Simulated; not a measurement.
# Zn5La, PBE: a self-consistent calculation at fixed positions

Program: an electronic-structure code (development build), plane waves with its own PAW datasets. The cell is strained, with displaced atoms. It was generated, and needn't be a real material.

## Input

Lengths are in Å, energies in eV and positions fractional. Keys for the starting density, mixing and convergence are left out.

```yaml
crystal:
  lattice:
    - [2.747671, 4.760891, -0.027269]
    - [-2.735898, 4.754094, -0.052979]
    - [0.020018, -0.036074, 4.240809]
  atoms:
    - { symbol: Zn, position: [0.337925, 0.336929, 0.999516] }
    - { symbol: Zn, position: [0.66461, 0.671922, 0.98713] }
    - { symbol: La, position: [0.001691, 0.008472, 0.005542] }
    - { symbol: Zn, position: [0.510989, 0.489511, 0.488731] }
    - { symbol: Zn, position: [0.499002, 0.997673, 0.498756] }
    - { symbol: Zn, position: [0.003845, 0.501502, 0.481367] }
kpoints:
  mp_grid: { grid: [4, 4, 4], shift: [0.0, 0.0, 0.5] }
magnetization:
  spin_polarized: false
scf:
  occupations: { method: methfessel_paxton, width: 0.2212 }
  lower_state_search: "off"
hamiltonian:
  pseudopotentials: { kind: paw }
  xc: pbe
basis:
  ecutwfc: 420
```

## Result

- Free energy: -22847.0470 eV per cell, -3807.8412 eV per atom (its zero depends on the PAW datasets)
- Energy extrapolated to zero smearing: -22847.0446 eV per cell
- Valence electrons: 71
- k-points at the start of the run: 32
- Spin: not polarised

Electrons near each atom are the smooth valence density's integral over a sphere (radii in Å: Zn 1.40, La 1.40). The spheres may overlap, only waves up to 11 Å⁻¹ are summed, and the values aren't ionic charges.

| Atom | Electrons |
|---|---|
| Zn 1 | 11.41 |
| Zn 2 | 11.41 |
| La 3 | 8.19 |
| Zn 4 | 11.36 |
| Zn 5 | 11.35 |
| Zn 6 | 11.34 |

Long-wave Fourier components of the smooth valence density, as its integral over the cell times exp(-iG·r), in electrons:

| h k l | d, Å | Re | Im |
|---|---|---|---|
| 1 1 0 | 4.757 | -13.1 | 0.00 |
| 1 0 0 | 4.756 | -13.8 | 0.41 |
| 0 1 0 | 4.745 | -13.3 | -0.53 |
| 0 0 1 | 4.240 | -3.53 | -1.33 |
| 1 1 -1 | 3.192 | 3.96 | 0.03 |
| 0 1 -1 | 3.188 | 4.98 | -0.73 |
| 1 0 -1 | 3.166 | 4.58 | 0.53 |
| 1 0 1 | 3.165 | 3.45 | -1.20 |
| 1 1 1 | 3.139 | 5.03 | -0.08 |
| 0 1 1 | 3.136 | 3.58 | 1.42 |
| 2 1 0 | 2.748 | 11.3 | 0.32 |
| 1 2 0 | 2.742 | 11.2 | -2.55 |
| 1 -1 0 | 2.742 | 11.2 | -0.43 |
| 2 2 0 | 2.378 | 16.5 | 0.01 |

This state isn't known to be the ground state.
